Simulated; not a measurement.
# Tl4O2Hf2S8, r2SCAN: a self-consistent calculation at fixed positions

Program: an electronic-structure code (development build), plane waves with its own PAW datasets. The cell is a known structure type with other elements put in, then strained and with its atoms displaced. It was generated, and needn't be a real material.

## Input

Lengths are in Å, energies in eV and positions fractional. Keys for the starting density, mixing and convergence are left out.

```yaml
crystal:
  lattice:
    - [0.032235, 7.834765, -0.02818]
    - [7.306938, -3.88707, -0.000706]
    - [2.108255, 0.030378, -5.977267]
  atoms:
    - { symbol: Tl, position: [0.627587, 0.510846, 0.752202] }
    - { symbol: Tl, position: [0.125774, 0.504495, 0.717321] }
    - { symbol: Tl, position: [0.380923, 0.519273, 0.215712] }
    - { symbol: Tl, position: [0.874272, 0.493857, 0.239163] }
    - { symbol: O, position: [0.629697, 0.013489, 0.744885] }
    - { symbol: O, position: [0.382962, 0.99351, 0.272277] }
    - { symbol: Hf, position: [0.11871, 0.997905, 0.738452] }
    - { symbol: Hf, position: [0.876468, 0.992293, 0.270772] }
    - { symbol: S, position: [0.204233, 0.19282, 0.997698] }
    - { symbol: S, position: [0.012471, 0.823006, 0.495058] }
    - { symbol: S, position: [0.816755, 0.811239, 0.00017] }
    - { symbol: S, position: [0.994875, 0.190808, 0.503473] }
    - { symbol: S, position: [0.437415, 0.22369, 0.531144] }
    - { symbol: S, position: [0.234963, 0.785127, 0.953491] }
    - { symbol: S, position: [0.563965, 0.803998, 0.461229] }
    - { symbol: S, position: [0.768919, 0.215324, 0.046783] }
kpoints:
  mp_grid: { grid: [3, 3, 3], shift: [0.5, 0.5, 0.0] }
magnetization:
  spin_polarized: false
scf:
  occupations: { method: gaussian, width: 0.1313 }
  lower_state_search: "off"
hamiltonian:
  pseudopotentials: { kind: paw }
  xc: r2scan
basis:
  ecutwfc: 500
```

## Result

- Free energy: -85681.6051 eV per cell, -5355.1003 eV per atom (its zero depends on the PAW datasets)
- Energy extrapolated to zero smearing: -85681.5328 eV per cell
- Valence electrons: 164
- k-points at the start of the run: 14
- Spin: not polarised

Electrons near each atom are the smooth valence density's integral over a sphere (radii in Å: Tl 1.40, O 0.95, Hf 1.40, S 1.32). The spheres may overlap, only waves up to 11 Å⁻¹ are summed, and the values aren't ionic charges.

| Atom | Electrons |
|---|---|
| Tl 1 | 11.19 |
| Tl 2 | 11.18 |
| Tl 3 | 11.18 |
| Tl 4 | 11.20 |
| O 5 | 5.19 |
| O 6 | 5.19 |
| Hf 7 | 24.41 |
| Hf 8 | 24.40 |
| S 9 | 5.33 |
| S 10 | 5.58 |
| S 11 | 5.44 |
| S 12 | 5.46 |
| S 13 | 5.21 |
| S 14 | 5.20 |
| S 15 | 5.29 |
| S 16 | 5.17 |

Long-wave Fourier components of the smooth valence density, as its integral over the cell times exp(-iG·r), in electrons:

| h k l | d, Å | Re | Im |
|---|---|---|---|
| 0 1 0 | 6.901 | 26.7 | 2.74 |
| 1 0 0 | 6.829 | 31.2 | 0.79 |
| 1 -1 0 | 6.798 | 30.9 | 0.50 |
| 0 0 1 | 5.973 | -4.77 | 0.04 |
| 0 1 1 | 5.522 | -6.21 | 0.27 |
| 1 0 1 | 4.936 | 23.9 | 0.98 |
| 1 -1 -1 | 4.887 | -29.0 | -2.46 |
| 1 -1 1 | 4.171 | 20.4 | -0.10 |
| 1 0 -1 | 4.156 | -26.2 | -0.99 |
| 1 1 0 | 3.977 | 23.4 | 0.73 |
| 1 -2 0 | 3.958 | 24.5 | -2.68 |
| 2 -1 0 | 3.917 | 0.98 | -0.56 |
| 0 1 -1 | 3.915 | -7.15 | 0.39 |
| 1 1 1 | 3.874 | 21.2 | -0.49 |

This state isn't known to be the ground state.
